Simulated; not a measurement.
# O2K2, PBE: a self-consistent calculation at fixed positions

Program: an electronic-structure code (development build), plane waves with its own PAW datasets. The cell is a known structure type with other elements put in, then strained and with its atoms displaced. It was generated, and needn't be a real material.

## Input

Lengths are in Å, energies in eV and positions fractional. Keys for the starting density, mixing and convergence are left out.

```yaml
crystal:
  lattice:
    - [0.014115, 4.143773, -0.001367]
    - [3.971927, -2.058442, 0.004645]
    - [2.708565, 2.083613, -7.835303]
  atoms:
    - { symbol: O, position: [0.498405, 0.757048, 0.74606] }
    - { symbol: O, position: [0.486436, 0.245675, 0.248675] }
    - { symbol: K, position: [0.003509, 0.998223, 0.998369] }
    - { symbol: K, position: [0.01922, 0.511846, 0.501371] }
kpoints:
  mp_grid: { grid: [5, 5, 3], shift: [0.5, 0.0, 0.5] }
magnetization:
  spin_polarized: false
scf:
  occupations: { method: fermi_dirac }
  lower_state_search: "off"
hamiltonian:
  pseudopotentials: { kind: paw }
  xc: pbe
basis:
  ecutwfc: 420
```

## Result

- Free energy: -4206.6250 eV per cell, -1051.6562 eV per atom (its zero depends on the PAW datasets)
- Energy extrapolated to zero smearing: -4206.4015 eV per cell
- Valence electrons: 30
- k-points at the start of the run: 38
- Spin: not polarised

Electrons near each atom are the smooth valence density's integral over a sphere (radii in Å: O 0.95, K 1.40). The spheres may overlap, only waves up to 11 Å⁻¹ are summed, and the values aren't ionic charges.

| Atom | Electrons |
|---|---|
| O 1 | 5.29 |
| O 2 | 5.29 |
| K 3 | 7.78 |
| K 4 | 7.78 |

Long-wave Fourier components of the smooth valence density, as the integral over the cell of the density times exp(-iG·r), in electrons:

| h k l | d, Å | Re | Im |
|---|---|---|---|
| 0 0 1 | 7.837 | -0.10 | 0.15 |
| 0 1 1 | 3.926 | 1.87 | -0.46 |
| 0 0 2 | 3.919 | 1.89 | -0.32 |
| 0 1 0 | 3.763 | 0.38 | 0.51 |
| 1 0 1 | 3.675 | -0.25 | 0.67 |
| 1 -1 0 | 3.655 | 0.02 | 0.08 |
| 1 0 0 | 3.428 | 1.58 | -1.27 |
| 1 -1 1 | 3.413 | 1.61 | -1.14 |
| 0 1 2 | 3.303 | -0.16 | 0.67 |
| 1 0 2 | 3.235 | 20.1 | 0.01 |
| 1 -1 -1 | 3.220 | 20.1 | -0.07 |
| 0 1 -1 | 3.030 | 19.1 | -0.56 |
| 1 0 -1 | 2.787 | 0.41 | 0.39 |
| 1 -1 2 | 2.780 | 0.13 | 0.25 |

This state isn't known to be the ground state.
